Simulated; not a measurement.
# Si4Ce2, HSE06: a self-consistent calculation at fixed positions

Program: an electronic-structure code (development build), plane waves with its own PAW datasets. The cell is a known structure type with other elements put in, then strained and with its atoms displaced. It was generated, and needn't be a real material.

## Input

Lengths are in Å, energies in eV and positions fractional. Keys for the starting density, mixing and convergence are left out.

```yaml
crystal:
  lattice:
    - [-0.024056, 4.13106, 0.003155]
    - [4.160556, -0.024056, 0.012395]
    - [2.047826, 2.048303, -6.835451]
  atoms:
    - { symbol: Si, position: [0.445686, 0.421463, 0.164898] }
    - { symbol: Si, position: [0.299331, 0.673617, 0.627247] }
    - { symbol: Si, position: [0.317487, 0.911079, 0.288543] }
    - { symbol: Si, position: [0.619205, 0.565159, 0.854466] }
    - { symbol: Ce, position: [0.973994, 0.968772, 0.001964] }
    - { symbol: Ce, position: [0.774491, 0.296701, 0.474134] }
kpoints:
  mp_grid: { grid: [3, 3, 2], shift: [0, 0, 0] }
magnetization:
  spin_polarized: false
scf:
  occupations: { method: fermi_dirac }
hamiltonian:
  pseudopotentials: { kind: paw }
  xc: hse06
basis:
  ecutwfc: 420
```

## Result

The hybrid ran on the mesh above. Its free energy and density were then corrected to a 5×5×3 mesh, by adding the change that a PBE run showed between the two meshes.

- Free energy: -15703.9818 eV per cell, -2617.3303 eV per atom (its zero depends on the PAW datasets)
- Valence electrons: 40
- k-points at the start of the run: 10
- Spin: not polarised

Electrons near each atom are the smooth valence density's integral over a sphere (radii in Å: Si 1.40, Ce 1.40). The spheres may overlap, only waves up to 11 Å⁻¹ are summed, and the values aren't ionic charges.

| Atom | Electrons |
|---|---|
| Si 1 | 4.06 |
| Si 2 | 3.48 |
| Si 3 | 3.86 |
| Si 4 | 3.66 |
| Ce 5 | 9.38 |
| Ce 6 | 9.34 |

Long-wave Fourier components of the smooth valence density, as its integral over the cell times exp(-iG·r), in electrons:

| h k l | d, Å | Re | Im |
|---|---|---|---|
| 0 0 1 | 6.843 | 0.72 | -2.74 |
| 0 1 0 | 3.987 | 1.84 | -2.45 |
| 0 1 1 | 3.974 | 4.01 | 4.15 |
| 1 0 0 | 3.956 | 2.78 | 4.70 |
| 1 0 1 | 3.953 | 3.42 | -2.58 |
| 0 0 2 | 3.422 | 8.24 | 0.92 |
| 0 1 -1 | 3.083 | 6.59 | 5.63 |
| 0 1 2 | 3.065 | 4.31 | -3.30 |
| 1 0 -1 | 3.064 | 3.59 | -2.61 |
| 1 0 2 | 3.060 | 3.09 | 6.48 |
| 1 -1 0 | 2.949 | 0.60 | -1.15 |
| 1 1 1 | 2.914 | 0.09 | 2.94 |
| 1 -1 1 | 2.711 | 7.62 | 0.57 |
| 1 -1 -1 | 2.705 | 9.26 | -0.79 |

This state isn't known to be the ground state.
